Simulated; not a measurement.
# Tl4Sb4S8, r2SCAN: a self-consistent calculation at fixed positions

Program: an electronic-structure code (development build), plane waves with its own PAW datasets. The cell is strained, with displaced atoms. It was generated, and needn't be a real material.

## Input

Lengths are in Å, energies in eV and positions fractional. Keys for the starting density, mixing and convergence are left out.

```yaml
crystal:
  lattice:
    - [6.093791, 0.130963, 0.035371]
    - [-1.300183, 5.996752, 0.008808]
    - [-1.713166, -2.756429, 11.276477]
  atoms:
    - { symbol: Tl, position: [0.55527, 0.30939, 0.65947] }
    - { symbol: Tl, position: [0.437595, 0.68982, 0.334227] }
    - { symbol: Tl, position: [0.103749, 0.280808, 0.921929] }
    - { symbol: Tl, position: [0.905191, 0.719459, 0.08112] }
    - { symbol: Sb, position: [0.584334, 0.220173, 0.157014] }
    - { symbol: Sb, position: [0.412173, 0.798766, 0.845744] }
    - { symbol: Sb, position: [0.040923, 0.212329, 0.407999] }
    - { symbol: Sb, position: [0.964276, 0.779821, 0.597566] }
    - { symbol: S, position: [0.407268, 0.807812, 0.092482] }
    - { symbol: S, position: [0.589958, 0.194359, 0.900503] }
    - { symbol: S, position: [0.008672, 0.214249, 0.181855] }
    - { symbol: S, position: [0.990328, 0.793283, 0.829738] }
    - { symbol: S, position: [0.622737, 0.213948, 0.380294] }
    - { symbol: S, position: [0.373488, 0.786309, 0.624804] }
    - { symbol: S, position: [0.985371, 0.813432, 0.360903] }
    - { symbol: S, position: [0.019274, 0.185026, 0.637124] }
kpoints:
  mp_grid: { grid: [3, 3, 2], shift: [0.0, 0.5, 0.5] }
magnetization:
  spin_polarized: false
scf:
  occupations: { method: fermi_dirac }
  lower_state_search: "off"
hamiltonian:
  pseudopotentials: { kind: paw }
  xc: r2scan
basis:
  ecutwfc: 500
```

## Result

- Free energy: -79083.5736 eV per cell, -4942.7234 eV per atom (its zero depends on the PAW datasets)
- Energy extrapolated to zero smearing: -79083.5734 eV per cell
- Valence electrons: 160
- k-points at the start of the run: 9
- Spin: not polarised

Electrons near each atom are the smooth valence density's integral over a sphere (radii in Å: Tl 1.40, Sb 1.40, S 1.32). The spheres may overlap, only waves up to 11 Å⁻¹ are summed, and the values aren't ionic charges.

| Atom | Electrons |
|---|---|
| Tl 1 | 11.18 |
| Tl 2 | 11.18 |
| Tl 3 | 11.19 |
| Tl 4 | 11.19 |
| Sb 5 | 12.94 |
| Sb 6 | 13.03 |
| Sb 7 | 13.05 |
| Sb 8 | 13.02 |
| S 9 | 5.29 |
| S 10 | 5.34 |
| S 11 | 5.29 |
| S 12 | 5.29 |
| S 13 | 5.30 |
| S 14 | 5.35 |
| S 15 | 5.36 |
| S 16 | 5.35 |

Long-wave Fourier components of the smooth valence density, as its integral over the cell times exp(-iG·r), in electrons:

| h k l | d, Å | Re | Im |
|---|---|---|---|
| 0 0 1 | 11.294 | 0.01 | -0.08 |
| 1 0 0 | 5.874 | 4.57 | -1.83 |
| 0 1 0 | 5.859 | 11.2 | -0.30 |
| 0 1 -1 | 5.777 | 9.21 | -0.39 |
| 1 0 -1 | 5.672 | -18.9 | -0.18 |
| 0 0 2 | 5.647 | -1.83 | -0.20 |
| 1 0 1 | 4.847 | -1.53 | -0.25 |
| 0 1 1 | 4.769 | -9.86 | 2.00 |
| 1 -1 0 | 4.716 | -5.39 | -1.98 |
| 0 1 -2 | 4.638 | -1.40 | -2.68 |
| 1 0 -2 | 4.523 | 2.90 | -0.20 |
| 1 -1 1 | 4.405 | -4.81 | -0.94 |
| 1 -1 -1 | 4.301 | -19.3 | 0.38 |
| 1 1 -1 | 3.882 | -14.5 | 1.09 |

This state isn't known to be the ground state.
